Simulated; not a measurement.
# RbF2La, a composed functional: a self-consistent calculation at fixed positions

Program: an electronic-structure code (development build), plane waves with its own PAW datasets. The cell is a known structure type with other elements put in, then strained and with its atoms displaced. It was generated, and needn't be a real material.

## Input

Lengths are in Å, energies in eV and positions fractional. Keys for the starting density, mixing and convergence are left out.

```yaml
crystal:
  lattice:
    - [1.798466, 3.121691, -0.005448]
    - [-1.79876, 3.121861, -0.005836]
    - [0.000829, -2.093437, 6.755902]
  atoms:
    - { symbol: Rb, position: [0.938383, 0.974526, 0.992635] }
    - { symbol: F, position: [0.255571, 0.242709, 0.705833] }
    - { symbol: F, position: [0.918328, 0.688688, 0.341193] }
    - { symbol: La, position: [0.535476, 0.370272, 0.494769] }
kpoints:
  mp_grid: { grid: [4, 4, 2], shift: [0, 0, 0] }
magnetization:
  spin_polarized: false
scf:
  occupations: { method: fermi_dirac }
hamiltonian:
  pseudopotentials: { kind: paw }
  xc:
    exchange: pbe
    correlation: pbe
    exx: { coeff: 0.433, omega: 0.313 }
basis:
  ecutwfc: 420
```

## Result

The hybrid ran on the mesh above. Its free energy and density were then corrected to a 6×6×3 mesh, by adding the change that a PBE run showed between the two meshes.

- Free energy: -11147.1002 eV per cell, -2786.7751 eV per atom (its zero depends on the PAW datasets)
- Valence electrons: 34
- k-points at the start of the run: 20
- Spin: not polarised

Electrons near each atom are the smooth valence density's integral over a sphere (radii in Å: Rb 1.40, F 0.96, La 1.40). The spheres may overlap, only waves up to 11 Å⁻¹ are summed, and the values aren't ionic charges.

| Atom | Electrons |
|---|---|
| Rb 1 | 7.54 |
| F 2 | 6.81 |
| F 3 | 6.89 |
| La 4 | 8.53 |

Long-wave Fourier components of the smooth valence density, as its integral over the cell times exp(-iG·r), in electrons:

| h k l | d, Å | Re | Im |
|---|---|---|---|
| 0 0 1 | 6.752 | -6.79 | 0.86 |
| 0 0 2 | 3.376 | 2.29 | 3.03 |
| 1 1 -1 | 3.087 | 1.18 | -0.22 |
| 0 1 0 | 3.080 | -0.41 | -2.79 |
| 1 0 0 | 3.080 | 4.46 | -0.38 |
| 0 1 -1 | 2.981 | -1.66 | 0.07 |
| 1 0 -1 | 2.980 | -2.30 | 4.62 |
| 1 1 0 | 2.980 | -3.03 | 7.64 |
| 1 1 -2 | 2.662 | 14.8 | 2.74 |
| 1 0 1 | 2.652 | 11.0 | -3.05 |
| 0 1 1 | 2.652 | 15.4 | 3.72 |
| 0 1 -2 | 2.473 | 8.35 | 2.36 |
| 1 0 -2 | 2.472 | 3.34 | 0.88 |
| 1 1 1 | 2.469 | 6.26 | -2.96 |

This state isn't known to be the ground state.
